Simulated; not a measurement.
# Cd3Sc, a composed functional: a self-consistent calculation at fixed positions

Program: an electronic-structure code (development build), plane waves with its own PAW datasets. The cell is a known structure type with other elements put in, at an estimated volume. It was generated, and needn't be a real material.

## Input

Lengths are in Å, energies in eV and positions fractional. Keys for the starting density, mixing and convergence are left out.

```yaml
crystal:
  lattice:
    - [4.373862, 0.0, 0.0]
    - [0.0, 4.373862, 0.0]
    - [0.0, 0.0, 4.373862]
  atoms:
    - { symbol: Cd, position: [0.0, 0.5, 0.5] }
    - { symbol: Cd, position: [0.5, 0.0, 0.5] }
    - { symbol: Cd, position: [0.5, 0.5, 0.0] }
    - { symbol: Sc, position: [0.0, 0.0, 0.0] }
kpoints:
  mp_grid: { grid: [4, 4, 4], shift: [0.0, 0.0, 0.0] }
magnetization:
  spin_polarized: false
scf:
  occupations: { method: gaussian, width: 0.2364 }
  lower_state_search: "off"
hamiltonian:
  pseudopotentials: { kind: paw }
  xc: { exchange: rpw86, correlation: lyp }
basis:
  ecutwfc: 420
```

## Result

- Free energy: -27052.0015 eV per cell, -6763.0004 eV per atom (its zero depends on the PAW datasets)
- Energy extrapolated to zero smearing: -27051.9331 eV per cell
- Valence electrons: 71
- k-points at the start of the run: 10
- Spin: not polarised

Electrons near each atom are the smooth valence density's integral over a sphere (radii in Å: Cd 1.40, Sc 1.40). The spheres may overlap, only waves up to 11 Å⁻¹ are summed, and the values aren't ionic charges.

| Atom | Electrons |
|---|---|
| Cd 1 | 18.87 |
| Cd 2 | 18.87 |
| Cd 3 | 18.87 |
| Sc 4 | 9.53 |

Long-wave Fourier components of the smooth valence density, as the integral over the cell of the density times exp(-iG·r), in electrons:

| h k l | d, Å | Re | Im |
|---|---|---|---|
| 0 0 1 | 4.374 | -8.15 | 0.00 |
| 0 1 0 | 4.374 | -8.15 | 0.00 |
| 1 0 0 | 4.374 | -8.15 | 0.00 |
| 0 1 1 | 3.093 | -7.31 | 0.00 |
| 0 1 -1 | 3.093 | -7.31 | 0.00 |
| 1 0 1 | 3.093 | -7.31 | 0.00 |
| 1 0 -1 | 3.093 | -7.31 | 0.00 |
| 1 1 0 | 3.093 | -7.31 | 0.00 |
| 1 -1 0 | 3.093 | -7.31 | 0.00 |
| 1 1 1 | 2.525 | 40.7 | 0.00 |
| 1 1 -1 | 2.525 | 40.7 | 0.00 |
| 1 -1 1 | 2.525 | 40.7 | 0.00 |
| 1 -1 -1 | 2.525 | 40.7 | 0.00 |
| 0 0 2 | 2.187 | 35.3 | 0.00 |

This state isn't known to be the ground state.
